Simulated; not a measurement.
# FO2La, HSE06: a self-consistent calculation at fixed positions

Program: an electronic-structure code (development build), plane waves with its own PAW datasets. The cell is a known structure type with other elements put in, then strained and with its atoms displaced. It was generated, and needn't be a real material.

## Input

Lengths are in Å, energies in eV and positions fractional. Keys for the starting density, mixing and convergence are left out.

```yaml
crystal:
  lattice:
    - [1.663976, 2.92594, 0.075494]
    - [-1.638484, 2.911223, 0.026783]
    - [0.074696, -1.844868, 5.440884]
  atoms:
    - { symbol: F, position: [0.015578, 0.997492, 0.999542] }
    - { symbol: O, position: [0.217323, 0.219639, 0.691466] }
    - { symbol: O, position: [0.762553, 0.79498, 0.31616] }
    - { symbol: La, position: [0.495129, 0.526128, 0.501371] }
kpoints:
  mp_grid: { grid: [4, 4, 2], shift: [0, 0, 0] }
magnetization:
  spin_polarized: false
scf:
  occupations: { method: gaussian, width: 0.0258 }
hamiltonian:
  pseudopotentials: { kind: paw }
  xc: hse06
basis:
  ecutwfc: 420
```

## Result

The hybrid ran on the mesh above. Its free energy and density were then corrected to a 6×6×4 mesh, by adding the change that a PBE run showed between the two meshes.

- Free energy: -8192.3248 eV per cell, -2048.0812 eV per atom (its zero depends on the PAW datasets)
- Valence electrons: 30
- k-points at the start of the run: 20
- Spin: not polarised

Electrons near each atom are the smooth valence density's integral over a sphere (radii in Å: F 0.96, O 0.95, La 1.40). The spheres may overlap, only waves up to 11 Å⁻¹ are summed, and the values aren't ionic charges.

| Atom | Electrons |
|---|---|
| F 1 | 6.50 |
| O 2 | 5.67 |
| O 3 | 5.68 |
| La 4 | 8.83 |

Long-wave Fourier components of the smooth valence density, as its integral over the cell times exp(-iG·r), in electrons:

| h k l | d, Å | Re | Im |
|---|---|---|---|
| 0 0 1 | 5.471 | -5.32 | 0.18 |
| 1 0 0 | 2.861 | 2.74 | -0.54 |
| 1 1 -1 | 2.854 | 1.71 | -0.01 |
| 0 1 0 | 2.817 | 3.72 | 0.58 |
| 1 1 0 | 2.780 | 0.80 | -1.03 |
| 0 0 2 | 2.735 | 2.94 | 0.25 |
| 0 1 -1 | 2.710 | 0.21 | -0.28 |
| 1 0 -1 | 2.684 | 0.38 | -1.07 |
| 1 0 1 | 2.409 | 13.6 | -0.14 |
| 0 1 1 | 2.339 | 12.9 | -0.72 |
| 1 1 -2 | 2.338 | 13.7 | -0.23 |
| 1 1 1 | 2.220 | 7.14 | -0.07 |
| 0 1 -2 | 2.167 | 5.89 | 0.32 |
| 1 0 -2 | 2.121 | 6.40 | -0.06 |

This state isn't known to be the ground state.
